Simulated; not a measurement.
# N2AuPd3, PBE: a self-consistent calculation at fixed positions

Program: an electronic-structure code (development build), plane waves with its own PAW datasets. The cell is a crystal's, with a point defect. It was generated, and needn't be a real material.

## Input

Lengths are in Å, energies in eV and positions fractional. Keys for the starting density, mixing and convergence are left out.

```yaml
crystal:
  lattice:
    - [2.966568, 0.010491, 0.005924]
    - [0.018169, 4.950944, 0.031731]
    - [0.009465, 0.029277, 4.640307]
  atoms:
    - { symbol: "N", position: [0.000627, 0.001216, 0.003656] }
    - { symbol: "N", position: [0.507059, 0.51191, 0.518985] }
    - { symbol: Au, position: [0.017095, 0.374272, 0.26198] }
    - { symbol: Pd, position: [0.518987, 0.137983, 0.741416] }
    - { symbol: Pd, position: [0.996322, 0.64289, 0.761294] }
    - { symbol: Pd, position: [0.518132, 0.837395, 0.26008] }
kpoints:
  mp_grid: { grid: [6, 4, 4], shift: [0.0, 0.5, 0.5] }
magnetization:
  spin_polarized: false
scf:
  occupations: { method: fermi_dirac }
  lower_state_search: "off"
hamiltonian:
  pseudopotentials: { kind: paw }
  xc: pbe
basis:
  ecutwfc: 420
```

## Result

- Free energy: -34827.9962 eV per cell, -5804.6660 eV per atom (its zero depends on the PAW datasets)
- Energy extrapolated to zero smearing: -34827.9124 eV per cell
- Valence electrons: 83
- k-points at the start of the run: 48
- Spin: not polarised

Electrons near each atom are the smooth valence density's integral over a sphere (radii in Å: N 1.02, Au 1.40, Pd 1.40). The spheres may overlap, only waves up to 11 Å⁻¹ are summed, and the values aren't ionic charges.

| Atom | Electrons |
|---|---|
| N 1 | 5.00 |
| N 2 | 5.20 |
| Au 3 | 18.37 |
| Pd 4 | 17.74 |
| Pd 5 | 17.90 |
| Pd 6 | 17.82 |

Long-wave Fourier components of the smooth valence density, as its integral over the cell times exp(-iG·r), in electrons:

| h k l | d, Å | Re | Im |
|---|---|---|---|
| 0 1 0 | 4.951 | -2.73 | 2.36 |
| 0 0 1 | 4.640 | -1.78 | -0.07 |
| 0 1 1 | 3.407 | 7.74 | 3.16 |
| 0 1 -1 | 3.364 | 4.84 | -1.31 |
| 1 0 0 | 2.966 | 0.15 | 1.85 |
| 1 1 0 | 2.553 | -20.2 | 1.55 |
| 1 -1 0 | 2.537 | -18.1 | 2.11 |
| 1 0 1 | 2.504 | 5.34 | -0.42 |
| 1 0 -1 | 2.495 | 7.99 | 0.04 |
| 0 2 0 | 2.475 | -2.77 | -1.30 |
| 0 0 2 | 2.320 | -30.7 | 2.03 |
| 1 1 1 | 2.246 | -25.3 | 2.93 |
| 1 -1 -1 | 2.229 | -26.4 | 1.23 |
| 1 1 -1 | 2.227 | 26.5 | -0.59 |

This state isn't known to be the ground state.
